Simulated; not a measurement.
# F16, PBE: a self-consistent calculation at fixed positions

Program: an electronic-structure code (development build), plane waves with its own PAW datasets. The cell is a known structure type with other elements put in, then strained and with its atoms displaced. It was generated, and needn't be a real material.

## Input

Lengths are in Å, energies in eV and positions fractional. Keys for the starting density, mixing and convergence are left out.

```yaml
crystal:
  lattice:
    - [7.910958, 0.095436, 0.042748]
    - [0.065896, 5.410809, -0.201277]
    - [0.021907, -0.149388, 4.058531]
  atoms:
    - { symbol: F, position: [0.15251, 0.238058, 0.370311] }
    - { symbol: F, position: [0.320454, 0.725561, 0.863227] }
    - { symbol: F, position: [0.659672, 0.206755, 0.132802] }
    - { symbol: F, position: [0.839676, 0.745088, 0.619977] }
    - { symbol: F, position: [0.049487, 0.242513, 0.125259] }
    - { symbol: F, position: [0.462535, 0.735527, 0.56535] }
    - { symbol: F, position: [0.529981, 0.262452, 0.39771] }
    - { symbol: F, position: [0.974413, 0.73986, 0.928663] }
    - { symbol: F, position: [0.147848, 0.523076, 0.382681] }
    - { symbol: F, position: [0.333951, 0.498183, 0.879192] }
    - { symbol: F, position: [0.651935, 0.963291, 0.095785] }
    - { symbol: F, position: [0.835906, 0.019279, 0.629761] }
    - { symbol: F, position: [0.842078, 0.466979, 0.643165] }
    - { symbol: F, position: [0.65256, 0.548634, 0.123195] }
    - { symbol: F, position: [0.340296, 0.028344, 0.890794] }
    - { symbol: F, position: [0.145684, 0.9749, 0.384671] }
kpoints:
  mp_grid: { grid: [3, 4, 5], shift: [0.5, 0.0, 0.5] }
magnetization:
  spin_polarized: false
scf:
  occupations: { method: fermi_dirac }
  lower_state_search: "off"
hamiltonian:
  pseudopotentials: { kind: paw }
  xc: pbe
basis:
  ecutwfc: 420
```

## Result

- Free energy: -12871.5278 eV per cell, -804.4705 eV per atom (its zero depends on the PAW datasets)
- Energy extrapolated to zero smearing: -12871.3265 eV per cell
- Valence electrons: 112
- k-points at the start of the run: 31
- Spin: not polarised

Electrons near each atom are the smooth valence density's integral over a sphere (radii in Å: F 0.96). The spheres may overlap, only waves up to 11 Å⁻¹ are summed, and the values aren't ionic charges.

| Atom | Electrons |
|---|---|
| F 1 | 7.04 |
| F 2 | 7.03 |
| F 3 | 6.82 |
| F 4 | 6.64 |
| F 5 | 6.83 |
| F 6 | 6.45 |
| F 7 | 6.52 |
| F 8 | 6.45 |
| F 9 | 6.64 |
| F 10 | 7.01 |
| F 11 | 6.78 |
| F 12 | 6.63 |
| F 13 | 6.58 |
| F 14 | 6.46 |
| F 15 | 6.55 |
| F 16 | 6.68 |

Long-wave Fourier components of the smooth valence density, as its integral over the cell times exp(-iG·r), in electrons:

| h k l | d, Å | Re | Im |
|---|---|---|---|
| 1 0 0 | 7.909 | 1.34 | -1.27 |
| 0 1 0 | 5.399 | -0.15 | 2.50 |
| 1 1 0 | 4.511 | -0.22 | 1.34 |
| 1 -1 0 | 4.408 | 0.63 | 2.28 |
| 0 0 1 | 4.050 | 0.11 | -1.43 |
| 2 0 0 | 3.954 | -7.07 | -3.25 |
| 1 0 1 | 3.623 | -8.91 | -0.10 |
| 1 0 -1 | 3.587 | -7.26 | -0.35 |
| 0 1 -1 | 3.361 | 23.5 | 3.52 |
| 2 1 0 | 3.229 | -21.6 | -3.72 |
| 2 -1 0 | 3.153 | 19.4 | -1.25 |
| 0 1 1 | 3.130 | -19.9 | -0.43 |
| 1 1 -1 | 3.100 | 3.16 | 0.56 |
| 1 -1 1 | 3.088 | -5.06 | -2.83 |

This state isn't known to be the ground state.
